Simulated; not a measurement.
# P3Ag3Ca3, a composed functional: a self-consistent calculation at fixed positions

Program: an electronic-structure code (development build), plane waves with its own PAW datasets. The cell is strained, with displaced atoms. It was generated, and needn't be a real material.

## Input

Lengths are in Å, energies in eV and positions fractional. Keys for the starting density, mixing and convergence are left out.

```yaml
crystal:
  lattice:
    - [7.180368, -0.100187, 0.027415]
    - [-3.676948, 6.079921, -0.048126]
    - [0.016243, -0.023547, 4.335366]
  atoms:
    - { symbol: P, position: [0.336045, 0.654535, 0.024112] }
    - { symbol: P, position: [0.649251, 0.349071, 0.047748] }
    - { symbol: Ag, position: [0.254238, 0.002578, 0.928393] }
    - { symbol: Ag, position: [0.762202, 0.770161, 0.031027] }
    - { symbol: Ag, position: [0.973999, 0.241614, 0.984591] }
    - { symbol: Ca, position: [0.581457, 0.007615, 0.506644] }
    - { symbol: Ca, position: [0.434168, 0.455833, 0.501185] }
    - { symbol: Ca, position: [0.967984, 0.546409, 0.536393] }
    - { symbol: P, position: [0.971378, 0.978237, 0.46271] }
kpoints:
  mp_grid: { grid: [2, 2, 3], shift: [0, 0, 0] }
magnetization:
  spin_polarized: false
scf:
  occupations: { method: fermi_dirac }
hamiltonian:
  pseudopotentials: { kind: paw }
  xc:
    exchange: hjs_pbesol
    correlation: pbesol
    exx: { coeff: 0.16, omega: 0.295 }
basis:
  ecutwfc: 420
```

## Result

The hybrid ran on the mesh above. Its free energy and density were then corrected to a 3×3×4 mesh, by adding the change that a PBEsol run showed between the two meshes.

- Free energy: -30240.1842 eV per cell, -3360.0205 eV per atom (its zero depends on the PAW datasets)
- Valence electrons: 102
- k-points at the start of the run: 8
- Spin: not polarised

Electrons near each atom are the smooth valence density's integral over a sphere (radii in Å: P 1.39, Ag 1.40, Ca 1.40). The spheres may overlap, only waves up to 11 Å⁻¹ are summed, and the values aren't ionic charges.

| Atom | Electrons |
|---|---|
| P 1 | 4.44 |
| P 2 | 4.49 |
| Ag 3 | 18.02 |
| Ag 4 | 18.23 |
| Ag 5 | 18.07 |
| Ca 6 | 8.46 |
| Ca 7 | 8.48 |
| Ca 8 | 8.46 |
| P 9 | 4.46 |

Long-wave Fourier components of the smooth valence density, as the integral over the cell of the density times exp(-iG·r), in electrons:

| h k l | d, Å | Re | Im |
|---|---|---|---|
| 1 -1 0 | 6.246 | 9.54 | 1.70 |
| 1 0 0 | 6.092 | 10.4 | 5.61 |
| 0 1 0 | 6.028 | 11.8 | -0.07 |
| 0 0 1 | 4.335 | 26.2 | 5.05 |
| 2 -1 0 | 3.589 | -17.0 | 16.6 |
| 1 -1 1 | 3.582 | 17.9 | -3.58 |
| 1 -2 0 | 3.550 | -11.8 | -20.6 |
| 1 -1 -1 | 3.541 | 7.59 | 5.62 |
| 0 1 -1 | 3.538 | 12.1 | -5.25 |
| 1 0 1 | 3.533 | 23.3 | 3.15 |
| 1 0 -1 | 3.531 | 6.19 | -1.24 |
| 0 1 1 | 3.501 | 19.1 | 4.28 |
| 1 1 0 | 3.465 | -10.8 | -15.8 |
| 2 -2 0 | 3.123 | -1.57 | 0.33 |

This state isn't known to be the ground state.
